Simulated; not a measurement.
# Na2Sc2Te4, PBEsol: a self-consistent calculation at fixed positions

Program: an electronic-structure code (development build), plane waves with its own PAW datasets. The cell is strained, with displaced atoms. It was generated, and needn't be a real material.

## Input

Lengths are in Å, energies in eV and positions fractional. Keys for the starting density, mixing and convergence are left out.

```yaml
crystal:
  lattice:
    - [6.155045, 3.547109, -0.006365]
    - [-2.115616, 3.657848, -0.052409]
    - [-2.042687, 1.153714, 7.73771]
  atoms:
    - { symbol: Na, position: [0.007575, 0.039463, 0.004955] }
    - { symbol: Na, position: [0.486859, 0.465688, 0.980487] }
    - { symbol: Sc, position: [0.238565, 0.284239, 0.480321] }
    - { symbol: Sc, position: [0.7461, 0.746821, 0.493904] }
    - { symbol: Te, position: [0.130194, 0.677952, 0.715775] }
    - { symbol: Te, position: [0.617487, 0.120028, 0.724235] }
    - { symbol: Te, position: [0.36946, 0.861486, 0.273248] }
    - { symbol: Te, position: [0.886992, 0.387107, 0.288009] }
kpoints:
  mp_grid: { grid: [3, 5, 3], shift: [0.5, 0.0, 0.5] }
magnetization:
  spin_polarized: false
scf:
  occupations: { method: fermi_dirac }
  lower_state_search: "off"
hamiltonian:
  pseudopotentials: { kind: paw }
  xc: pbesol
basis:
  ecutwfc: 420
```

## Result

- Free energy: -34789.6184 eV per cell, -4348.7023 eV per atom (its zero depends on the PAW datasets)
- Energy extrapolated to zero smearing: -34789.6148 eV per cell
- Valence electrons: 104
- k-points at the start of the run: 23
- Spin: not polarised

Electrons near each atom are the smooth valence density's integral over a sphere (radii in Å: Na 1.40, Sc 1.40, Te 1.40). The spheres may overlap, only waves up to 11 Å⁻¹ are summed, and the values aren't ionic charges.

| Atom | Electrons |
|---|---|
| Na 1 | 8.21 |
| Na 2 | 8.23 |
| Sc 3 | 9.47 |
| Sc 4 | 9.39 |
| Te 5 | 14.19 |
| Te 6 | 14.18 |
| Te 7 | 14.23 |
| Te 8 | 14.26 |

Long-wave Fourier components of the smooth valence density, as its integral over the cell times exp(-iG·r), in electrons:

| h k l | d, Å | Re | Im |
|---|---|---|---|
| 0 0 1 | 7.761 | -14.0 | -0.72 |
| 1 0 0 | 7.021 | 0.76 | -3.03 |
| 1 0 -1 | 5.653 | -0.54 | 1.86 |
| 1 0 1 | 4.851 | -2.91 | -3.90 |
| 0 1 0 | 4.102 | 0.21 | 0.65 |
| 0 1 1 | 4.051 | 1.10 | -0.33 |
| 0 0 2 | 3.881 | -13.4 | 3.88 |
| 1 0 -2 | 3.639 | 1.82 | 1.82 |
| 1 1 0 | 3.597 | 1.97 | 0.16 |
| 1 -1 -1 | 3.579 | 3.81 | -0.91 |
| 2 0 0 | 3.510 | 1.08 | -0.94 |
| 1 -1 0 | 3.489 | -14.5 | -0.30 |
| 1 1 1 | 3.443 | -14.1 | 4.44 |
| 2 0 -1 | 3.399 | -13.4 | 0.51 |

This state isn't known to be the ground state.
